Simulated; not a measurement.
# O2N2H3, a composed functional: a self-consistent calculation at fixed positions

Program: an electronic-structure code (development build), plane waves with its own PAW datasets. The system is an isolated atom, molecule or cluster in a periodic box.

## Input

Lengths are in Å, energies in eV and positions fractional. Keys for the starting density, mixing and convergence are left out.

```yaml
crystal:
  lattice:
    - [11.663387, 0.0, 0.0]
    - [0.0, 12.475967, 0.0]
    - [0.0, 0.0, 12.903753]
  atoms:
    - { symbol: O, position: [0.40823149, 0.59940826, 0.605769419], spin: 1.0 }
    - { symbol: "N", position: [0.508655715, 0.578463383, 0.56068713], spin: 0.0 }
    - { symbol: O, position: [0.49705491, 0.485411819, 0.50680319], spin: 0.0 }
    - { symbol: "N", position: [0.59176851, 0.476135788, 0.44348972], spin: 0.0 }
    - { symbol: H, position: [0.567615715, 0.560694016, 0.61988308], spin: 0.0 }
    - { symbol: H, position: [0.588666646, 0.40059174, 0.416062072], spin: 0.0 }
    - { symbol: H, position: [0.571591732, 0.525917896, 0.38011692], spin: 0.0 }
kpoints:
  mp_grid: { grid: [1, 1, 1], shift: [0.0, 0.0, 0.0] }
magnetization:
  spin_polarized: true
scf:
  occupations: { method: fermi_dirac, width: 0.0154 }
hamiltonian:
  pseudopotentials: { kind: paw }
  xc: { exchange: rpw86, correlation: vwn5 }
basis:
  ecutwfc: 420
```

## Result

- Free energy: -1996.0537 eV per cell, -285.1505 eV per atom (its zero depends on the PAW datasets)
- Energy extrapolated to zero smearing: -1996.0537 eV per cell
- Valence electrons: 25
- k-points at the start of the run: 1
- Spin: collinear
- Total spin moment of the cell: about 1.0 μB

Electrons near each atom are the smooth valence density's integral over a sphere (radii in Å: O 0.95, N 1.02, H 0.66). The spheres may overlap, only waves up to 11 Å⁻¹ are summed, and the values aren't ionic charges. The spin moments are the program's own, from other spheres that don't overlap.

| Atom | Electrons | Spin moment, μB |
|---|---|---|
| O 1 | 5.71 | 0.32 |
| N 2 | 5.72 | 0.10 |
| O 3 | 6.03 | 0.07 |
| N 4 | 5.53 | 0.00 |
| H 5 | 0.90 | 0.03 |
| H 6 | 0.99 | 0.00 |
| H 7 | 0.92 | 0.00 |

Long-wave Fourier components of the smooth valence density, as its integral over the cell times exp(-iG·r), in electrons:

| h k l | d, Å | Re | Im |
|---|---|---|---|
| 0 0 1 | 12.904 | -21.9 | 3.66 |
| 0 1 0 | 12.476 | -22.4 | 4.55 |
| 1 0 0 | 11.663 | -22.2 | 0.69 |
| 0 1 1 | 8.969 | 16.2 | -6.23 |
| 0 1 -1 | 8.969 | 23.3 | -0.82 |
| 1 0 1 | 8.653 | 22.6 | -4.27 |
| 1 0 -1 | 8.653 | 16.4 | 2.35 |
| 1 1 0 | 8.520 | 22.1 | -5.11 |
| 1 -1 0 | 8.520 | 17.6 | 2.87 |
| 1 1 1 | 7.110 | -19.0 | 7.71 |
| 1 1 -1 | 7.110 | -19.8 | 1.07 |
| 1 -1 1 | 7.110 | -21.5 | -0.19 |
| 1 -1 -1 | 7.110 | -10.2 | -3.52 |
| 0 0 2 | 6.452 | 14.3 | -5.42 |

This state isn't known to be the ground state.
